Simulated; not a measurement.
# SnTmPd2, a composed functional: a self-consistent calculation at fixed positions

Program: an electronic-structure code (development build), plane waves with its own PAW datasets. The cell matches entry 1522425 of the Crystallography Open Database, at 1.032 times its volume per atom.

## Input

Lengths are in Å, energies in eV and positions fractional. Keys for the starting density, mixing and convergence are left out.

```yaml
crystal:
  lattice:
    - [0.0, 3.405989, 3.405989]
    - [3.405989, 0.0, 3.405989]
    - [3.405989, 3.405989, 0.0]
  atoms:
    - { symbol: Sn, position: [0.0, 0.0, 0.0], spin: 0.0 }
    - { symbol: Tm, position: [0.5, 0.5, 0.5], spin: 2.0 }
    - { symbol: Pd, position: [0.25, 0.25, 0.25], spin: 1.0 }
    - { symbol: Pd, position: [0.75, 0.75, 0.75], spin: 1.0 }
kpoints:
  mp_grid: { grid: [5, 5, 5], shift: [0, 0, 0] }
magnetization:
  spin_polarized: true
scf:
  occupations: { method: gaussian, width: 0.0776 }
hamiltonian:
  pseudopotentials: { kind: paw }
  xc: { exchange: pbesol, correlation: pbesol, exx: { coeff: 0.098 } }
basis:
  ecutwfc: 420
```

## Result

- Free energy: -32598.8154 eV per cell, -8149.7039 eV per atom (its zero depends on the PAW datasets)
- Energy extrapolated to zero smearing: -32598.8140 eV per cell
- Valence electrons: 73
- k-points at the start of the run: 10
- Spin: collinear
- Total spin moment of the cell: about 1.8 μB

Electrons near each atom are the smooth valence density's integral over a sphere (radii in Å: Sn 1.40, Tm 1.40, Pd 1.40). The spheres may overlap, only waves up to 11 Å⁻¹ are summed, and the values aren't ionic charges. The spin moments are the program's own, from other spheres that don't overlap.

| Atom | Electrons | Spin moment, μB |
|---|---|---|
| Sn 1 | 12.24 | 0.01 |
| Tm 2 | 20.87 | 1.64 |
| Pd 3 | 17.25 | 0.04 |
| Pd 4 | 17.25 | 0.04 |

Long-wave Fourier components of the smooth valence density, as its integral over the cell times exp(-iG·r), in electrons:

| h k l | d, Å | Re | Im |
|---|---|---|---|
| 0 0 1 | 3.933 | -7.99 | 0.00 |
| 0 1 0 | 3.933 | -7.99 | 0.00 |
| 1 0 0 | 3.933 | -7.99 | 0.00 |
| 1 1 1 | 3.933 | -7.99 | 0.00 |
| 0 1 1 | 3.406 | 0.19 | 0.00 |
| 1 0 1 | 3.406 | 0.19 | 0.00 |
| 1 1 0 | 3.406 | 0.19 | 0.00 |
| 0 1 -1 | 2.408 | 38.9 | 0.00 |
| 1 0 -1 | 2.408 | 38.9 | 0.00 |
| 1 1 2 | 2.408 | 38.9 | 0.00 |
| 1 2 1 | 2.408 | 38.9 | 0.00 |
| 1 -1 0 | 2.408 | 38.9 | 0.00 |
| 2 1 1 | 2.408 | 38.9 | 0.00 |
| 0 1 2 | 2.054 | -6.48 | 0.00 |

This state isn't known to be the ground state. An open f shell has many self-consistent states, and a run often ends in a higher one.
